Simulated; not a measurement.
# H2Mn4O8, PBE +U: a self-consistent calculation at fixed positions

Program: an electronic-structure code (development build), plane waves with its own PAW datasets. The cell is a known structure type with other elements put in, at an estimated volume. It was generated, and needn't be a real material.

## Input

Lengths are in Å, energies in eV and positions fractional. Keys for the starting density, mixing and convergence are left out.

```yaml
crystal:
  lattice:
    - [0.0, 4.0438899, 4.0438899]
    - [4.0438899, 0.0, 4.0438899]
    - [4.0438899, 4.0438899, 0.0]
  atoms:
    - { symbol: H, position: [0.0, 0.0, 0.0] }
    - { symbol: H, position: [0.25, 0.25, 0.25] }
    - { symbol: Mn, position: [0.625, 0.625, 0.625] }
    - { symbol: Mn, position: [0.125, 0.625, 0.625] }
    - { symbol: Mn, position: [0.625, 0.625, 0.125] }
    - { symbol: Mn, position: [0.625, 0.125, 0.625] }
    - { symbol: O, position: [0.388, 0.388, 0.388] }
    - { symbol: O, position: [0.414, 0.862, 0.862] }
    - { symbol: O, position: [0.388, 0.388, 0.836] }
    - { symbol: O, position: [0.862, 0.414, 0.862] }
    - { symbol: O, position: [0.836, 0.388, 0.388] }
    - { symbol: O, position: [0.862, 0.862, 0.862] }
    - { symbol: O, position: [0.388, 0.836, 0.388] }
    - { symbol: O, position: [0.862, 0.862, 0.414] }
kpoints:
  mp_grid: { grid: [4, 4, 4], shift: [0.0, 0.0, 0.0] }
magnetization:
  spin_polarized: true
scf:
  occupations: { method: fermi_dirac, width: 0.0148 }
hamiltonian:
  pseudopotentials: { kind: paw }
  xc: pbe
  hubbard: { projectors: atomic, sites: [{ species: Mn, l: d, u_eff: 1.84 }] }
basis:
  ecutwfc: 420
```

## Result

- Free energy: -20157.4865 eV per cell, -1439.8205 eV per atom (its zero depends on the PAW datasets)
- Energy extrapolated to zero smearing: -20157.4852 eV per cell
- Valence electrons: 110
- k-points at the start of the run: 36 (the crystal's symmetry wasn't imposed)
- Spin: collinear
- Total spin moment of the cell: about 12.3 μB

Electrons near each atom are the smooth valence density's integral over a sphere (radii in Å: H 0.66, Mn 1.40, O 0.95). The spheres may overlap, only waves up to 11 Å⁻¹ are summed, and the values aren't ionic charges. The spin moments are the program's own, from other spheres that don't overlap.

| Atom | Electrons | Spin moment, μB |
|---|---|---|
| H 1 | 0.35 | 0.15 |
| H 2 | 0.35 | 0.15 |
| Mn 3 | 15.73 | 2.61 |
| Mn 4 | 15.73 | 2.61 |
| Mn 5 | 15.73 | 2.61 |
| Mn 6 | 15.73 | 2.61 |
| O 7 | 5.69 | -0.02 |
| O 8 | 5.69 | -0.02 |
| O 9 | 5.69 | -0.02 |
| O 10 | 5.69 | -0.02 |
| O 11 | 5.69 | -0.02 |
| O 12 | 5.69 | -0.02 |
| O 13 | 5.69 | -0.02 |
| O 14 | 5.69 | -0.02 |

Long-wave Fourier components of the smooth valence density, as its integral over the cell times exp(-iG·r), in electrons:

| h k l | d, Å | Re | Im |
|---|---|---|---|
| 0 0 1 | 4.670 | -20.5 | 20.5 |
| 0 1 0 | 4.670 | -20.5 | 20.5 |
| 1 0 0 | 4.670 | -20.5 | 20.5 |
| 1 1 1 | 4.670 | -20.5 | -20.5 |
| 0 1 -1 | 2.860 | 1.87 | 0.00 |
| 1 0 -1 | 2.860 | 1.86 | 0.00 |
| 1 1 2 | 2.860 | 1.86 | 0.00 |
| 1 2 1 | 2.860 | 1.86 | 0.00 |
| 1 -1 0 | 2.860 | 1.86 | 0.00 |
| 2 1 1 | 2.860 | 1.87 | 0.00 |
| 0 1 2 | 2.439 | 12.0 | 12.0 |
| 0 2 1 | 2.439 | 12.0 | 12.0 |
| 1 0 2 | 2.439 | 12.0 | 12.0 |
| 1 1 -1 | 2.439 | 12.0 | -12.0 |

This state isn't known to be the ground state.
